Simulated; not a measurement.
# TlKF6Cs2, HSE06: a self-consistent calculation at fixed positions

Program: an electronic-structure code (development build), plane waves with its own PAW datasets. The cell is a known structure type with other elements put in, at an estimated volume. It was generated, and needn't be a real material.

## Input

Lengths are in Å, energies in eV and positions fractional. Keys for the starting density, mixing and convergence are left out.

```yaml
crystal:
  lattice:
    - [0.0, 4.705938, 4.705938]
    - [4.705938, 0.0, 4.705938]
    - [4.705938, 4.705938, 0.0]
  atoms:
    - { symbol: Tl, position: [0.0, 0.0, 0.0] }
    - { symbol: K, position: [0.5, 0.5, 0.5] }
    - { symbol: F, position: [0.765, 0.235, 0.235] }
    - { symbol: F, position: [0.235, 0.765, 0.235] }
    - { symbol: F, position: [0.235, 0.765, 0.765] }
    - { symbol: F, position: [0.765, 0.235, 0.765] }
    - { symbol: F, position: [0.235, 0.235, 0.765] }
    - { symbol: F, position: [0.765, 0.765, 0.235] }
    - { symbol: Cs, position: [0.25, 0.25, 0.25] }
    - { symbol: Cs, position: [0.75, 0.75, 0.75] }
kpoints:
  mp_grid: { grid: [2, 2, 2], shift: [0, 0, 0] }
magnetization:
  spin_polarized: false
scf:
  occupations: { method: fermi_dirac }
hamiltonian:
  pseudopotentials: { kind: paw }
  xc: hse06
basis:
  ecutwfc: 420
```

## Result

The hybrid ran on the mesh above. Its free energy and density were then corrected to a 4×4×4 mesh, by adding the change that a PBE run showed between the two meshes.

- Free energy: -29194.4461 eV per cell, -2919.4446 eV per atom (its zero depends on the PAW datasets)
- Valence electrons: 82
- k-points at the start of the run: 3
- Spin: not polarised

Electrons near each atom are the smooth valence density's integral over a sphere (radii in Å: Tl 1.40, K 1.40, F 0.96, Cs 1.40). The spheres may overlap, only waves up to 11 Å⁻¹ are summed, and the values aren't ionic charges.

| Atom | Electrons |
|---|---|
| Tl 1 | 11.12 |
| K 2 | 7.92 |
| F 3 | 6.71 |
| F 4 | 6.71 |
| F 5 | 6.71 |
| F 6 | 6.71 |
| F 7 | 6.71 |
| F 8 | 6.71 |
| Cs 9 | 6.69 |
| Cs 10 | 6.69 |

Long-wave Fourier components of the smooth valence density, as its integral over the cell times exp(-iG·r), in electrons:

| h k l | d, Å | Re | Im |
|---|---|---|---|
| 0 0 1 | 5.434 | 6.67 | 0.00 |
| 0 1 0 | 5.434 | 6.67 | 0.00 |
| 1 0 0 | 5.434 | 6.67 | 0.00 |
| 1 1 1 | 5.434 | 6.67 | 0.00 |
| 0 1 1 | 4.706 | 18.5 | 0.00 |
| 1 0 1 | 4.706 | 18.5 | 0.00 |
| 1 1 0 | 4.706 | 18.5 | 0.00 |
| 1 2 1 | 3.328 | 9.04 | 0.00 |
| 2 1 1 | 3.328 | 9.04 | 0.00 |
| 0 1 -1 | 3.328 | 9.04 | 0.00 |
| 1 0 -1 | 3.328 | 9.04 | 0.00 |
| 1 1 2 | 3.328 | 9.04 | 0.00 |
| 1 -1 0 | 3.328 | 9.04 | 0.00 |
| 0 1 2 | 2.838 | 0.68 | 0.00 |

This state isn't known to be the ground state.
